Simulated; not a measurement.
# SnK2Cl6Br, r2SCAN: a self-consistent calculation at fixed positions

Program: an electronic-structure code (development build), plane waves with its own PAW datasets. The cell is a crystal's, with a point defect. It was generated, and needn't be a real material.

## Input

Lengths are in Å, energies in eV and positions fractional. Keys for the starting density, mixing and convergence are left out.

```yaml
crystal:
  lattice:
    - [0.000672, 5.168405, 5.14673]
    - [5.154759, 0.003057, 5.144345]
    - [5.154635, 5.165896, 0.003181]
  atoms:
    - { symbol: Sn, position: [0.983062, 0.026492, 0.994199] }
    - { symbol: K, position: [0.252426, 0.250852, 0.25902] }
    - { symbol: K, position: [0.752999, 0.741695, 0.769611] }
    - { symbol: Cl, position: [0.767432, 0.240504, 0.256212] }
    - { symbol: Cl, position: [0.233418, 0.789497, 0.228534] }
    - { symbol: Cl, position: [0.246917, 0.750505, 0.746391] }
    - { symbol: Cl, position: [0.753119, 0.22592, 0.771924] }
    - { symbol: Cl, position: [0.248211, 0.258977, 0.748275] }
    - { symbol: Cl, position: [0.762879, 0.748461, 0.259172] }
    - { symbol: Br, position: [0.530872, 0.551538, 0.562946] }
kpoints:
  mp_grid: { grid: [3, 3, 3], shift: [0.5, 0.5, 0.0] }
magnetization:
  spin_polarized: false
scf:
  occupations: { method: fermi_dirac }
  lower_state_search: "off"
hamiltonian:
  pseudopotentials: { kind: paw }
  xc: r2scan
basis:
  ecutwfc: 500
```

## Result

- Free energy: -18426.8427 eV per cell, -1842.6843 eV per atom (its zero depends on the PAW datasets)
- Energy extrapolated to zero smearing: -18426.8013 eV per cell
- Valence electrons: 81
- k-points at the start of the run: 14
- Spin: not polarised

Electrons near each atom are the smooth valence density's integral over a sphere (radii in Å: Sn 1.40, K 1.40, Cl 1.28, Br 1.40). The spheres may overlap, only waves up to 11 Å⁻¹ are summed, and the values aren't ionic charges.

| Atom | Electrons |
|---|---|
| Sn 1 | 12.27 |
| K 2 | 7.77 |
| K 3 | 7.77 |
| Cl 4 | 6.23 |
| Cl 5 | 6.24 |
| Cl 6 | 6.40 |
| Cl 7 | 6.37 |
| Cl 8 | 6.21 |
| Cl 9 | 6.32 |
| Br 10 | 6.51 |

Long-wave Fourier components of the smooth valence density, as its integral over the cell times exp(-iG·r), in electrons:

| h k l | d, Å | Re | Im |
|---|---|---|---|
| 1 1 1 | 5.955 | 8.01 | 3.83 |
| 1 0 0 | 5.954 | 8.33 | 2.21 |
| 0 1 0 | 5.950 | 8.26 | -0.28 |
| 0 0 1 | 5.950 | 7.97 | 2.39 |
| 1 0 1 | 5.166 | 12.7 | -1.41 |
| 0 1 1 | 5.154 | 12.2 | -5.12 |
| 1 1 0 | 5.144 | 12.6 | -2.83 |
| 1 1 2 | 3.649 | 12.8 | -5.95 |
| 1 -1 0 | 3.648 | 15.9 | 2.28 |
| 2 1 1 | 3.647 | 13.6 | -3.55 |
| 0 1 -1 | 3.643 | 15.9 | 0.45 |
| 1 2 1 | 3.641 | 12.9 | -5.48 |
| 1 0 -1 | 3.641 | 15.7 | 3.07 |
| 2 1 2 | 3.114 | 6.79 | 3.71 |

This state isn't known to be the ground state.
